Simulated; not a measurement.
# HgBi2ClLi4, r2SCAN: a self-consistent calculation at fixed positions

Program: an electronic-structure code (development build), plane waves with its own PAW datasets. The cell is a known structure type with other elements put in, at an estimated volume. It was generated, and needn't be a real material.

## Input

Lengths are in Å, energies in eV and positions fractional. Keys for the starting density, mixing and convergence are left out.

```yaml
crystal:
  lattice:
    - [4.024704, 0.0, 0.0]
    - [0.0, 4.024704, 0.0]
    - [0.0, 0.0, 9.286416]
  atoms:
    - { symbol: Hg, position: [0.0, 0.0, 0.0] }
    - { symbol: Bi, position: [0.5, 0.5, 0.7182] }
    - { symbol: Bi, position: [0.5, 0.5, 0.2818] }
    - { symbol: Cl, position: [0.0, 0.0, 0.5] }
    - { symbol: Li, position: [0.5, 0.0, 0.842] }
    - { symbol: Li, position: [0.0, 0.5, 0.842] }
    - { symbol: Li, position: [0.5, 0.0, 0.158] }
    - { symbol: Li, position: [0.0, 0.5, 0.158] }
kpoints:
  mp_grid: { grid: [5, 5, 2], shift: [0.0, 0.0, 0.0] }
magnetization:
  spin_polarized: false
scf:
  occupations: { method: fermi_dirac }
  lower_state_search: "off"
hamiltonian:
  pseudopotentials: { kind: paw }
  xc: r2scan
basis:
  ecutwfc: 500
```

## Result

- Free energy: -40550.6224 eV per cell, -5068.8278 eV per atom (its zero depends on the PAW datasets)
- Energy extrapolated to zero smearing: -40550.5446 eV per cell
- Valence electrons: 69
- k-points at the start of the run: 12
- Spin: not polarised

Electrons near each atom are the smooth valence density's integral over a sphere (radii in Å: Hg 1.40, Bi 1.40, Cl 1.28, Li 1.40). The spheres may overlap, only waves up to 11 Å⁻¹ are summed, and the values aren't ionic charges.

| Atom | Electrons |
|---|---|
| Hg 1 | 18.78 |
| Bi 2 | 12.98 |
| Bi 3 | 12.98 |
| Cl 4 | 6.11 |
| Li 5 | 3.55 |
| Li 6 | 3.55 |
| Li 7 | 3.55 |
| Li 8 | 3.55 |

Long-wave Fourier components of the smooth valence density, as its integral over the cell times exp(-iG·r), in electrons:

| h k l | d, Å | Re | Im |
|---|---|---|---|
| 0 0 1 | 9.286 | 12.9 | 0.00 |
| 0 0 2 | 4.643 | -2.90 | 0.00 |
| 0 1 0 | 4.025 | -0.36 | 0.00 |
| 1 0 0 | 4.025 | -0.36 | 0.00 |
| 0 1 1 | 3.693 | 13.6 | 0.00 |
| 0 1 -1 | 3.693 | 13.6 | 0.00 |
| 1 0 1 | 3.693 | 13.6 | 0.00 |
| 1 0 -1 | 3.693 | 13.6 | 0.00 |
| 0 0 3 | 3.095 | 10.6 | 0.00 |
| 0 1 2 | 3.041 | 31.0 | 0.00 |
| 0 1 -2 | 3.041 | 31.0 | 0.00 |
| 1 0 2 | 3.041 | 31.0 | 0.00 |
| 1 0 -2 | 3.041 | 31.0 | 0.00 |
| 1 1 0 | 2.846 | 22.8 | 0.00 |

This state isn't known to be the ground state.
